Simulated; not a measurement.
# Tb4Sn2S10, PBE: a self-consistent calculation at fixed positions

Program: an electronic-structure code (development build), plane waves with its own PAW datasets. The cell is disordered. It was generated, and needn't be a real material.

## Input

Lengths are in Å, energies in eV and positions fractional. Keys for the starting density, mixing and convergence are left out.

```yaml
crystal:
  lattice:
    - [7.001991, -0.382514, 0.413729]
    - [0.665588, 7.621516, 2.298201]
    - [-0.576213, -0.726425, 6.577158]
  atoms:
    - { symbol: Tb, position: [0.300678, 0.607754, 0.987731] }
    - { symbol: Tb, position: [0.215112, 0.859129, 0.486651] }
    - { symbol: Tb, position: [0.765207, 0.263627, 0.55676] }
    - { symbol: Tb, position: [0.76491, 0.404966, 0.030786] }
    - { symbol: Sn, position: [0.460555, 0.031573, 0.803035] }
    - { symbol: Sn, position: [0.151317, 0.276294, 0.825218] }
    - { symbol: S, position: [0.812131, 0.004394, 0.979575] }
    - { symbol: S, position: [0.98038, 0.580491, 0.687364] }
    - { symbol: S, position: [0.717769, 0.77364, 0.79829] }
    - { symbol: S, position: [0.095165, 0.216673, 0.284419] }
    - { symbol: S, position: [0.036909, 0.547974, 0.338365] }
    - { symbol: S, position: [0.404889, 0.177199, 0.13398] }
    - { symbol: S, position: [0.744948, 0.697008, 0.420931] }
    - { symbol: S, position: [0.525182, 0.874806, 0.180952] }
    - { symbol: S, position: [0.157603, 0.960113, 0.030664] }
    - { symbol: S, position: [0.347712, 0.375613, 0.410192] }
kpoints:
  mp_grid: { grid: [3, 3, 3], shift: [0.0, 0.0, 0.5] }
magnetization:
  spin_polarized: false
scf:
  occupations: { method: fermi_dirac }
  lower_state_search: "off"
hamiltonian:
  pseudopotentials: { kind: paw }
  xc: pbe
basis:
  ecutwfc: 420
```

## Result

- Free energy: -60826.1846 eV per cell, -3801.6365 eV per atom (its zero depends on the PAW datasets)
- Energy extrapolated to zero smearing: -60824.4689 eV per cell
- Valence electrons: 164
- k-points at the start of the run: 14
- Spin: not polarised

Electrons near each atom are the smooth valence density's integral over a sphere (radii in Å: Tb 1.40, Sn 1.40, S 1.32). The spheres may overlap, only waves up to 11 Å⁻¹ are summed, and the values aren't ionic charges.

| Atom | Electrons |
|---|---|
| Tb 1 | 16.82 |
| Tb 2 | 16.79 |
| Tb 3 | 16.83 |
| Tb 4 | 16.83 |
| Sn 5 | 12.38 |
| Sn 6 | 12.30 |
| S 7 | 5.21 |
| S 8 | 5.40 |
| S 9 | 5.20 |
| S 10 | 5.29 |
| S 11 | 5.30 |
| S 12 | 5.33 |
| S 13 | 5.19 |
| S 14 | 5.31 |
| S 15 | 5.34 |
| S 16 | 5.21 |

Long-wave Fourier components of the smooth valence density, as the integral over the cell of the density times exp(-iG·r), in electrons:

| h k l | d, Å | Re | Im |
|---|---|---|---|
| 0 1 0 | 7.856 | -4.75 | -12.1 |
| 1 0 0 | 7.013 | 2.50 | -11.1 |
| 0 0 1 | 6.538 | 12.9 | 11.3 |
| 0 1 1 | 5.522 | -4.01 | 3.80 |
| 1 1 0 | 5.375 | 6.28 | -17.6 |
| 1 -1 0 | 5.100 | -33.4 | -5.97 |
| 1 0 -1 | 4.858 | -9.21 | -2.43 |
| 1 0 1 | 4.710 | -13.2 | -4.44 |
| 0 1 -1 | 4.643 | -18.0 | -8.93 |
| 1 1 1 | 4.362 | -9.20 | -9.94 |
| 1 -1 -1 | 4.316 | 12.2 | 22.0 |
| 1 1 -1 | 3.970 | -6.37 | 10.5 |
| 0 2 0 | 3.928 | -8.84 | 12.7 |
| 1 -1 1 | 3.780 | 2.85 | 8.75 |

This state isn't known to be the ground state. Spin polarisation was switched off, and a magnetic state may lie much lower.
